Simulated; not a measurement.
# S4As4Ni4P, r2SCAN +U: a self-consistent calculation at fixed positions

Program: an electronic-structure code (development build), plane waves with its own PAW datasets. The cell is a crystal's, with a point defect. It was generated, and needn't be a real material.

## Input

Lengths are in Å, energies in eV and positions fractional. Keys for the starting density, mixing and convergence are left out.

```yaml
crystal:
  lattice:
    - [5.772176, -0.031202, 0.007591]
    - [-0.031202, 5.748157, 0.040888]
    - [0.007591, 0.040888, 5.796616]
  atoms:
    - { symbol: S, position: [0.644762, 0.681522, 0.647981] }
    - { symbol: S, position: [0.806671, 0.340705, 0.115853] }
    - { symbol: S, position: [0.150826, 0.8669, 0.337098] }
    - { symbol: S, position: [0.400335, 0.177461, 0.815383] }
    - { symbol: As, position: [0.444752, 0.45402, 0.382705] }
    - { symbol: As, position: [0.082018, 0.555961, 0.919909] }
    - { symbol: As, position: [0.928763, 0.122844, 0.578731] }
    - { symbol: As, position: [0.565026, 0.905568, 0.104314] }
    - { symbol: Ni, position: [0.985148, 0.990809, 0.043026] }
    - { symbol: Ni, position: [0.494043, 0.018081, 0.559199] }
    - { symbol: Ni, position: [0.45454, 0.476743, 0.976889] }
    - { symbol: Ni, position: [0.014832, 0.519277, 0.508091] }
    - { symbol: P, position: [0.292204, 0.115958, 0.228417] }
kpoints:
  mp_grid: { grid: [3, 3, 3], shift: [0.0, 0.0, 0.0] }
magnetization:
  spin_polarized: false
scf:
  occupations: { method: fermi_dirac }
  lower_state_search: "off"
hamiltonian:
  pseudopotentials: { kind: paw }
  xc: r2scan
  hubbard:
    projectors: all-electron-ortho-atomic
    sites: [{ species: Ni, l: d, u_eff: 5.52 }]
basis:
  ecutwfc: 500
```

## Result

- Free energy: -47205.9771 eV per cell, -3631.2290 eV per atom (its zero depends on the PAW datasets)
- Energy extrapolated to zero smearing: -47205.9009 eV per cell
- Valence electrons: 161
- k-points at the start of the run: 14
- Spin: not polarised

Electrons near each atom are the smooth valence density's integral over a sphere (radii in Å: S 1.32, As 1.40, Ni 1.38, P 1.39). The spheres may overlap, only waves up to 11 Å⁻¹ are summed, and the values aren't ionic charges.

| Atom | Electrons |
|---|---|
| S 1 | 5.45 |
| S 2 | 5.43 |
| S 3 | 6.23 |
| S 4 | 6.19 |
| As 5 | 14.22 |
| As 6 | 14.14 |
| As 7 | 13.93 |
| As 8 | 14.33 |
| Ni 9 | 18.15 |
| Ni 10 | 18.63 |
| Ni 11 | 18.49 |
| Ni 12 | 17.76 |
| P 13 | 6.14 |

Eigenvalues of the Hubbard occupation matrices (for one spin):

- Ni 9 3d: 0.80 0.84 0.95 0.96 0.97
- Ni 10 3d: 0.82 0.87 0.93 0.95 0.96
- Ni 11 3d: 0.75 0.88 0.94 0.96 0.96
- Ni 12 3d: 0.79 0.83 0.95 0.96 0.97

Long-wave Fourier components of the smooth valence density, as its integral over the cell times exp(-iG·r), in electrons:

| h k l | d, Å | Re | Im |
|---|---|---|---|
| 0 0 1 | 5.796 | 1.68 | -2.11 |
| 1 0 0 | 5.772 | -3.93 | -7.36 |
| 0 1 0 | 5.747 | -0.95 | -5.30 |
| 0 1 1 | 4.110 | 2.36 | 5.56 |
| 1 0 1 | 4.096 | -3.15 | 3.62 |
| 1 -1 0 | 4.095 | -1.00 | 13.7 |
| 1 0 -1 | 4.084 | -0.12 | -8.95 |
| 0 1 -1 | 4.053 | -4.66 | 13.3 |
| 1 1 0 | 4.051 | -1.26 | 16.7 |
| 1 -1 -1 | 3.357 | 29.0 | 13.7 |
| 1 1 1 | 3.339 | 21.4 | -3.07 |
| 1 -1 1 | 3.332 | 25.6 | -6.91 |
| 1 1 -1 | 3.302 | 26.0 | 19.4 |
| 0 0 2 | 2.898 | 56.9 | -14.6 |

This state isn't known to be the ground state.
